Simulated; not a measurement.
# RhCe2Pt8, PBE: a self-consistent calculation at fixed positions

Program: an electronic-structure code (development build), plane waves with its own PAW datasets. The cell is a known structure type with other elements put in, then strained and with its atoms displaced. It was generated, and needn't be a real material.

## Input

Lengths are in Å, energies in eV and positions fractional. Keys for the starting density, mixing and convergence are left out.

```yaml
crystal:
  lattice:
    - [4.319785, -0.152368, -0.010487]
    - [-0.152368, 4.112572, 0.058152]
    - [-0.02752, 0.1526, 10.986432]
  atoms:
    - { symbol: Rh, position: [0.015827, 0.97094, 0.003958] }
    - { symbol: Ce, position: [0.001437, 0.044861, 0.318315] }
    - { symbol: Ce, position: [0.008419, 0.038876, 0.684367] }
    - { symbol: Pt, position: [0.455888, 0.995943, 0.503117] }
    - { symbol: Pt, position: [4.7e-05, 0.483845, 0.510289] }
    - { symbol: Pt, position: [0.528765, 0.973009, 0.12986] }
    - { symbol: Pt, position: [2.2e-05, 0.530239, 0.122849] }
    - { symbol: Pt, position: [0.524196, 0.969821, 0.87648] }
    - { symbol: Pt, position: [0.019555, 0.527261, 0.880434] }
    - { symbol: Pt, position: [0.514941, 0.490758, 0.302023] }
    - { symbol: Pt, position: [0.505448, 0.524647, 0.691528] }
kpoints:
  mp_grid: { grid: [4, 5, 2], shift: [0.5, 0.5, 0.0] }
magnetization:
  spin_polarized: false
scf:
  occupations: { method: fermi_dirac }
  lower_state_search: "off"
hamiltonian:
  pseudopotentials: { kind: paw }
  xc: pbe
basis:
  ecutwfc: 420
```

## Result

- Free energy: -119741.0861 eV per cell, -10885.5533 eV per atom (its zero depends on the PAW datasets)
- Energy extrapolated to zero smearing: -119740.8774 eV per cell
- Valence electrons: 185
- k-points at the start of the run: 20
- Spin: not polarised

Electrons near each atom are the smooth valence density's integral over a sphere (radii in Å: Rh 1.40, Ce 1.40, Pt 1.40). The spheres may overlap, only waves up to 11 Å⁻¹ are summed, and the values aren't ionic charges.

| Atom | Electrons |
|---|---|
| Rh 1 | 17.09 |
| Ce 2 | 9.55 |
| Ce 3 | 9.61 |
| Pt 4 | 16.99 |
| Pt 5 | 17.05 |
| Pt 6 | 17.08 |
| Pt 7 | 17.30 |
| Pt 8 | 17.03 |
| Pt 9 | 17.18 |
| Pt 10 | 16.98 |
| Pt 11 | 16.97 |

Long-wave Fourier components of the smooth valence density, as its integral over the cell times exp(-iG·r), in electrons:

| h k l | d, Å | Re | Im |
|---|---|---|---|
| 0 0 1 | 10.983 | 10.2 | 0.15 |
| 0 0 2 | 5.492 | 10.7 | -4.06 |
| 1 0 0 | 4.311 | 0.77 | -0.92 |
| 0 1 0 | 4.104 | -0.68 | 8.70 |
| 1 0 -1 | 4.018 | 14.2 | 3.37 |
| 1 0 1 | 4.008 | 19.2 | 4.45 |
| 0 1 1 | 3.879 | 12.8 | 10.2 |
| 0 1 -1 | 3.809 | 18.0 | 11.5 |
| 0 0 3 | 3.661 | -14.4 | 4.96 |
| 1 0 -2 | 3.397 | 23.7 | -4.66 |
| 1 0 2 | 3.385 | 25.7 | -6.63 |
| 0 1 2 | 3.332 | 22.8 | 3.53 |
| 0 1 -2 | 3.244 | 19.0 | 1.14 |
| 1 -1 0 | 3.086 | -22.9 | 2.06 |

This state isn't known to be the ground state.
